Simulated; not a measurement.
# Rb2PbCl6, a composed functional: a self-consistent calculation at fixed positions

Program: an electronic-structure code (development build), plane waves with its own PAW datasets. The cell is strained, with displaced atoms. It was generated, and needn't be a real material.

## Input

Lengths are in Å, energies in eV and positions fractional. Keys for the starting density, mixing and convergence are left out.

```yaml
crystal:
  lattice:
    - [-0.266347, 5.265339, 5.057588]
    - [4.907924, -0.176113, 4.967354]
    - [4.927875, 5.195055, -0.196063]
  atoms:
    - { symbol: Rb, position: [0.256576, 0.258533, 0.243917] }
    - { symbol: Rb, position: [0.750484, 0.757687, 0.749721] }
    - { symbol: Pb, position: [0.999143, 0.999623, 0.002995] }
    - { symbol: Cl, position: [0.764831, 0.24134, 0.24048] }
    - { symbol: Cl, position: [0.253082, 0.754461, 0.238476] }
    - { symbol: Cl, position: [0.25039, 0.752427, 0.759268] }
    - { symbol: Cl, position: [0.774746, 0.251352, 0.742662] }
    - { symbol: Cl, position: [0.233841, 0.239357, 0.763171] }
    - { symbol: Cl, position: [0.764769, 0.757656, 0.240583] }
kpoints:
  mp_grid: { grid: [3, 3, 3], shift: [0.0, 0.0, 0.5] }
magnetization:
  spin_polarized: false
scf:
  occupations: { method: fermi_dirac }
  lower_state_search: "off"
hamiltonian:
  pseudopotentials: { kind: paw }
  xc: { exchange: r2scan, correlation: pbe }
basis:
  ecutwfc: 500
```

## Result

- Free energy: -24990.3211 eV per cell, -2776.7023 eV per atom (its zero depends on the PAW datasets)
- Energy extrapolated to zero smearing: -24990.3211 eV per cell
- Valence electrons: 74
- k-points at the start of the run: 14
- Spin: not polarised

Electrons near each atom are the smooth valence density's integral over a sphere (radii in Å: Rb 1.40, Pb 1.40, Cl 1.28). The spheres may overlap, only waves up to 11 Å⁻¹ are summed, and the values aren't ionic charges.

| Atom | Electrons |
|---|---|
| Rb 1 | 7.45 |
| Rb 2 | 7.45 |
| Pb 3 | 12.01 |
| Cl 4 | 6.27 |
| Cl 5 | 6.23 |
| Cl 6 | 6.24 |
| Cl 7 | 6.24 |
| Cl 8 | 6.27 |
| Cl 9 | 6.26 |

Long-wave Fourier components of the smooth valence density, as the integral over the cell of the density times exp(-iG·r), in electrons:

| h k l | d, Å | Re | Im |
|---|---|---|---|
| 1 0 0 | 6.120 | 13.8 | -0.07 |
| 0 0 1 | 6.011 | 13.4 | -0.18 |
| 0 1 0 | 5.967 | 12.6 | 0.05 |
| 1 1 1 | 5.705 | 13.7 | -0.18 |
| 1 0 1 | 5.313 | 8.86 | -0.42 |
| 1 1 0 | 5.104 | 8.94 | -0.61 |
| 0 1 1 | 5.041 | 8.82 | 0.43 |
| 1 -1 0 | 3.748 | 10.3 | 1.54 |
| 0 1 -1 | 3.722 | 10.2 | 0.13 |
| 1 0 -1 | 3.693 | 10.3 | -1.24 |
| 2 1 1 | 3.640 | 10.3 | -0.36 |
| 1 1 2 | 3.571 | 9.98 | -0.56 |
| 1 2 1 | 3.488 | 9.84 | -1.68 |
| 1 -1 1 | 3.222 | 7.64 | -0.14 |

This state isn't known to be the ground state.
